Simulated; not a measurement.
# Sb2FeHf6, a composed functional: a self-consistent calculation at fixed positions

Program: an electronic-structure code (development build), plane waves with its own PAW datasets. The cell is a known structure type with other elements put in, at an estimated volume. It was generated, and needn't be a real material.

## Input

Lengths are in Å, energies in eV and positions fractional. Keys for the starting density, mixing and convergence are left out.

```yaml
crystal:
  lattice:
    - [3.880309, 6.720888, 0.0]
    - [-3.880309, 6.720888, 0.0]
    - [0.0, 0.0, 3.958507]
  atoms:
    - { symbol: Sb, position: [0.3333, 0.3334, 0.0] }
    - { symbol: Sb, position: [0.6667, 0.6666, 0.0] }
    - { symbol: Fe, position: [0.0, 0.0, 0.5] }
    - { symbol: Hf, position: [0.599, 0.401, 0.5] }
    - { symbol: Hf, position: [0.401, 0.0, 0.5] }
    - { symbol: Hf, position: [0.0, 0.599, 0.5] }
    - { symbol: Hf, position: [0.24, 0.76, 0.0] }
    - { symbol: Hf, position: [0.76, 0.0, 0.0] }
    - { symbol: Hf, position: [0.0, 0.24, 0.0] }
kpoints:
  mp_grid: { grid: [2, 2, 3], shift: [0, 0, 0] }
magnetization:
  spin_polarized: false
scf:
  occupations: { method: fermi_dirac }
hamiltonian:
  pseudopotentials: { kind: paw }
  xc:
    exchange: pbe
    correlation: pbe
    exx: { coeff: 0.432, omega: 0.293 }
basis:
  ecutwfc: 420
```

## Result

The hybrid ran on the mesh above. Its free energy and density were then corrected to a 3×3×5 mesh, by adding the change that a PBE run showed between the two meshes.

- Free energy: -111794.7010 eV per cell, -12421.6334 eV per atom (its zero depends on the PAW datasets)
- Valence electrons: 202
- k-points at the start of the run: 6
- Spin: not polarised

Electrons near each atom are the smooth valence density's integral over a sphere (radii in Å: Sb 1.40, Fe 1.40, Hf 1.40). The spheres may overlap, only waves up to 11 Å⁻¹ are summed, and the values aren't ionic charges.

| Atom | Electrons |
|---|---|
| Sb 1 | 13.32 |
| Sb 2 | 13.32 |
| Fe 3 | 15.84 |
| Hf 4 | 23.67 |
| Hf 5 | 23.67 |
| Hf 6 | 23.67 |
| Hf 7 | 23.80 |
| Hf 8 | 23.80 |
| Hf 9 | 23.80 |

Long-wave Fourier components of the smooth valence density, as its integral over the cell times exp(-iG·r), in electrons:

| h k l | d, Å | Re | Im |
|---|---|---|---|
| 0 1 0 | 6.721 | 13.6 | 0.00 |
| 1 0 0 | 6.721 | 13.6 | 0.00 |
| 1 1 0 | 6.721 | 13.6 | 0.00 |
| 0 0 1 | 3.958 | 8.45 | 0.00 |
| 1 -1 0 | 3.880 | -8.98 | -4.77 |
| 1 2 0 | 3.880 | -8.98 | -4.77 |
| 2 1 0 | 3.880 | -8.98 | 4.77 |
| 0 1 1 | 3.411 | 10.6 | 0.00 |
| 0 1 -1 | 3.411 | 10.6 | 0.00 |
| 1 0 1 | 3.411 | 10.6 | 0.00 |
| 1 0 -1 | 3.411 | 10.6 | 0.00 |
| 1 1 1 | 3.411 | 10.6 | 0.00 |
| 1 1 -1 | 3.411 | 10.6 | 0.00 |
| 0 2 0 | 3.360 | 14.5 | 0.00 |

This state isn't known to be the ground state.
